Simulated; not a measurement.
# SLa, PBE: a self-consistent calculation at fixed positions

Program: an electronic-structure code (development build), plane waves with its own PAW datasets. The cell is a known structure type with other elements put in, at an estimated volume. It was generated, and needn't be a real material.

## Input

Lengths are in Å, energies in eV and positions fractional. Keys for the starting density, mixing and convergence are left out.

```yaml
crystal:
  lattice:
    - [0.0, 2.901512, 2.901512]
    - [2.901512, 0.0, 2.901512]
    - [2.901512, 2.901512, 0.0]
  atoms:
    - { symbol: S, position: [0.5, 0.5, 0.5] }
    - { symbol: La, position: [0.0, 0.0, 0.0] }
kpoints:
  mp_grid: { grid: [5, 5, 5], shift: [0.0, 0.0, 0.0] }
magnetization:
  spin_polarized: false
scf:
  occupations: { method: fermi_dirac }
  lower_state_search: "off"
hamiltonian:
  pseudopotentials: { kind: paw }
  xc: pbe
basis:
  ecutwfc: 420
```

## Result

- Free energy: -7156.5123 eV per cell, -3578.2562 eV per atom (its zero depends on the PAW datasets)
- Energy extrapolated to zero smearing: -7156.4945 eV per cell
- Valence electrons: 17
- k-points at the start of the run: 10
- Spin: not polarised

Electrons near each atom are the smooth valence density's integral over a sphere (radii in Å: S 1.32, La 1.40). The spheres may overlap, only waves up to 11 Å⁻¹ are summed, and the values aren't ionic charges.

| Atom | Electrons |
|---|---|
| S 1 | 5.48 |
| La 2 | 8.28 |

Long-wave Fourier components of the smooth valence density, as its integral over the cell times exp(-iG·r), in electrons:

| h k l | d, Å | Re | Im |
|---|---|---|---|
| 0 0 1 | 3.350 | 1.61 | 0.00 |
| 0 1 0 | 3.350 | 1.61 | 0.00 |
| 1 0 0 | 3.350 | 1.61 | 0.00 |
| 1 1 1 | 3.350 | 1.61 | 0.00 |
| 0 1 1 | 2.901 | 6.29 | 0.00 |
| 1 0 1 | 2.901 | 6.29 | 0.00 |
| 1 1 0 | 2.901 | 6.29 | 0.00 |
| 0 1 -1 | 2.052 | 2.46 | 0.00 |
| 1 0 -1 | 2.052 | 2.46 | 0.00 |
| 1 1 2 | 2.052 | 2.46 | 0.00 |
| 1 2 1 | 2.052 | 2.46 | 0.00 |
| 1 -1 0 | 2.052 | 2.46 | 0.00 |
| 2 1 1 | 2.052 | 2.46 | 0.00 |
| 0 1 2 | 1.750 | 0.44 | 0.00 |

This state isn't known to be the ground state.
